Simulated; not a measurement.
# Ag2Pt4Te8, a composed functional: a self-consistent calculation at fixed positions

Program: an electronic-structure code (development build), plane waves with its own PAW datasets. The cell is a known structure type with other elements put in, at an estimated volume. It was generated, and needn't be a real material.

## Input

Lengths are in Å, energies in eV and positions fractional. Keys for the starting density, mixing and convergence are left out.

```yaml
crystal:
  lattice:
    - [0.0, 5.754895, 5.754895]
    - [5.754895, 0.0, 5.754895]
    - [5.754895, 5.754895, 0.0]
  atoms:
    - { symbol: Ag, position: [0.125, 0.125, 0.125] }
    - { symbol: Ag, position: [0.875, 0.875, 0.875] }
    - { symbol: Pt, position: [0.5, 0.5, 0.5] }
    - { symbol: Pt, position: [0.0, 0.5, 0.5] }
    - { symbol: Pt, position: [0.5, 0.5, 0.0] }
    - { symbol: Pt, position: [0.5, 0.0, 0.5] }
    - { symbol: Te, position: [0.262, 0.262, 0.262] }
    - { symbol: Te, position: [0.286, 0.738, 0.738] }
    - { symbol: Te, position: [0.262, 0.262, 0.714] }
    - { symbol: Te, position: [0.738, 0.286, 0.738] }
    - { symbol: Te, position: [0.714, 0.262, 0.262] }
    - { symbol: Te, position: [0.738, 0.738, 0.738] }
    - { symbol: Te, position: [0.262, 0.714, 0.262] }
    - { symbol: Te, position: [0.738, 0.738, 0.286] }
kpoints:
  mp_grid: { grid: [3, 3, 3], shift: [0.0, 0.0, 0.0] }
magnetization:
  spin_polarized: false
scf:
  occupations: { method: fermi_dirac, width: 0.1136 }
  lower_state_search: "off"
hamiltonian:
  pseudopotentials: { kind: paw }
  xc: { exchange: { b88: 0.54, slater: 0.46 }, correlation: lyp }
basis:
  ecutwfc: 420
```

## Result

- Free energy: -119588.3120 eV per cell, -8542.0223 eV per atom (its zero depends on the PAW datasets)
- Energy extrapolated to zero smearing: -119588.1342 eV per cell
- Valence electrons: 238
- k-points at the start of the run: 4
- Spin: not polarised

Electrons near each atom are the smooth valence density's integral over a sphere (radii in Å: Ag 1.40, Pt 1.40, Te 1.40). The spheres may overlap, only waves up to 11 Å⁻¹ are summed, and the values aren't ionic charges.

| Atom | Electrons |
|---|---|
| Ag 1 | 18.12 |
| Ag 2 | 18.12 |
| Pt 3 | 16.99 |
| Pt 4 | 16.99 |
| Pt 5 | 16.99 |
| Pt 6 | 16.99 |
| Te 7 | 14.11 |
| Te 8 | 14.11 |
| Te 9 | 14.11 |
| Te 10 | 14.11 |
| Te 11 | 14.11 |
| Te 12 | 14.11 |
| Te 13 | 14.11 |
| Te 14 | 14.11 |

Long-wave Fourier components of the smooth valence density, as its integral over the cell times exp(-iG·r), in electrons:

| h k l | d, Å | Re | Im |
|---|---|---|---|
| 0 0 1 | 6.645 | -20.4 | 0.00 |
| 0 1 0 | 6.645 | -20.4 | 0.00 |
| 1 0 0 | 6.645 | -20.4 | 0.00 |
| 1 1 1 | 6.645 | 20.4 | 0.00 |
| 0 1 -1 | 4.069 | 32.1 | 0.00 |
| 1 0 -1 | 4.069 | 32.1 | 0.00 |
| 1 1 2 | 4.069 | -32.1 | 0.00 |
| 1 2 1 | 4.069 | -32.1 | 0.00 |
| 1 -1 0 | 4.069 | 32.1 | 0.00 |
| 2 1 1 | 4.069 | -32.1 | 0.00 |
| 0 1 2 | 3.470 | -40.8 | 0.00 |
| 0 2 1 | 3.470 | -40.8 | 0.00 |
| 1 0 2 | 3.470 | -40.8 | 0.00 |
| 1 1 -1 | 3.470 | 40.8 | 0.00 |

This state isn't known to be the ground state.
